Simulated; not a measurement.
# La6Ni12, PBE: a self-consistent calculation at fixed positions

Program: an electronic-structure code (development build), plane waves with its own PAW datasets. The cell is a slab in vacuum. It was generated, and needn't be a real material.

## Input

Lengths are in Å, energies in eV and positions fractional. Keys for the starting density, mixing and convergence are left out.

```yaml
crystal:
  lattice:
    - [11.822249, 0.0, 0.0]
    - [-1.176249, -5.181735, 0.0]
    - [0.0, 0.0, 13.90758]
  atoms:
    - { symbol: La, position: [0.932088, 0.059902, 0.026902] }
    - { symbol: La, position: [0.565294, 0.361472, 0.144892] }
    - { symbol: La, position: [0.190486, 0.68164, 0.267827] }
    - { symbol: La, position: [0.084806, 0.640202, 0.051717] }
    - { symbol: La, position: [0.721227, 0.951496, 0.174523] }
    - { symbol: La, position: [0.353087, 0.267153, 0.297466] }
    - { symbol: Ni, position: [0.321599, 0.5045, 0.10016] }
    - { symbol: Ni, position: [0.955597, 0.811045, 0.220533] }
    - { symbol: Ni, position: [0.588241, 0.119242, 0.34247] }
    - { symbol: Ni, position: [0.512478, 0.843456, 0.038579] }
    - { symbol: Ni, position: [0.14014, 0.154219, 0.160727] }
    - { symbol: Ni, position: [0.776181, 0.475291, 0.282792] }
    - { symbol: Ni, position: [0.327619, 0.005306, 0.096478] }
    - { symbol: Ni, position: [0.957645, 0.305643, 0.219392] }
    - { symbol: Ni, position: [0.587151, 0.625975, 0.341649] }
    - { symbol: Ni, position: [0.828064, 0.503777, 0.096422] }
    - { symbol: Ni, position: [0.456503, 0.819205, 0.218373] }
    - { symbol: Ni, position: [0.087931, 0.122707, 0.344948] }
kpoints:
  mp_grid: { grid: [2, 4, 1], shift: [0.0, 0.5, 0.0] }
magnetization:
  spin_polarized: false
scf:
  occupations: { method: fermi_dirac }
  lower_state_search: "off"
hamiltonian:
  pseudopotentials: { kind: paw }
  xc: pbe
basis:
  ecutwfc: 420
```

## Result

- Free energy: -107570.4409 eV per cell, -5976.1356 eV per atom (its zero depends on the PAW datasets)
- Energy extrapolated to zero smearing: -107570.1214 eV per cell
- Valence electrons: 282
- k-points at the start of the run: 4
- Spin: not polarised

Electrons near each atom are the smooth valence density's integral over a sphere (radii in Å: La 1.40, Ni 1.38). The spheres may overlap, only waves up to 11 Å⁻¹ are summed, and the values aren't ionic charges.

| Atom | Electrons |
|---|---|
| La 1 | 8.38 |
| La 2 | 8.38 |
| La 3 | 8.37 |
| La 4 | 8.38 |
| La 5 | 8.40 |
| La 6 | 8.35 |
| Ni 7 | 17.39 |
| Ni 8 | 17.49 |
| Ni 9 | 17.29 |
| Ni 10 | 17.26 |
| Ni 11 | 17.52 |
| Ni 12 | 17.31 |
| Ni 13 | 17.39 |
| Ni 14 | 17.49 |
| Ni 15 | 17.30 |
| Ni 16 | 17.45 |
| Ni 17 | 17.54 |
| Ni 18 | 17.26 |

Long-wave Fourier components of the smooth valence density, as its integral over the cell times exp(-iG·r), in electrons:

| h k l | d, Å | Re | Im |
|---|---|---|---|
| 0 0 1 | 13.908 | 74.3 | -207 |
| 1 0 0 | 11.529 | -4.81 | -1.12 |
| 1 0 1 | 8.876 | 7.88 | -18.0 |
| 1 0 -1 | 8.876 | 1.57 | -15.6 |
| 0 0 2 | 6.954 | -66.0 | -54.2 |
| 1 0 2 | 5.955 | -40.7 | -26.5 |
| 1 0 -2 | 5.955 | 8.45 | -0.58 |
| 2 0 0 | 5.764 | 32.5 | 0.94 |
| 2 0 1 | 5.325 | -4.54 | 21.0 |
| 2 0 -1 | 5.325 | 2.99 | 64.4 |
| 0 1 0 | 5.182 | 5.87 | 0.46 |
| 1 -1 0 | 5.174 | 1.28 | 2.49 |
| 0 1 1 | 4.856 | -5.09 | 16.6 |
| 0 1 -1 | 4.856 | 7.66 | 17.4 |

This state isn't known to be the ground state.
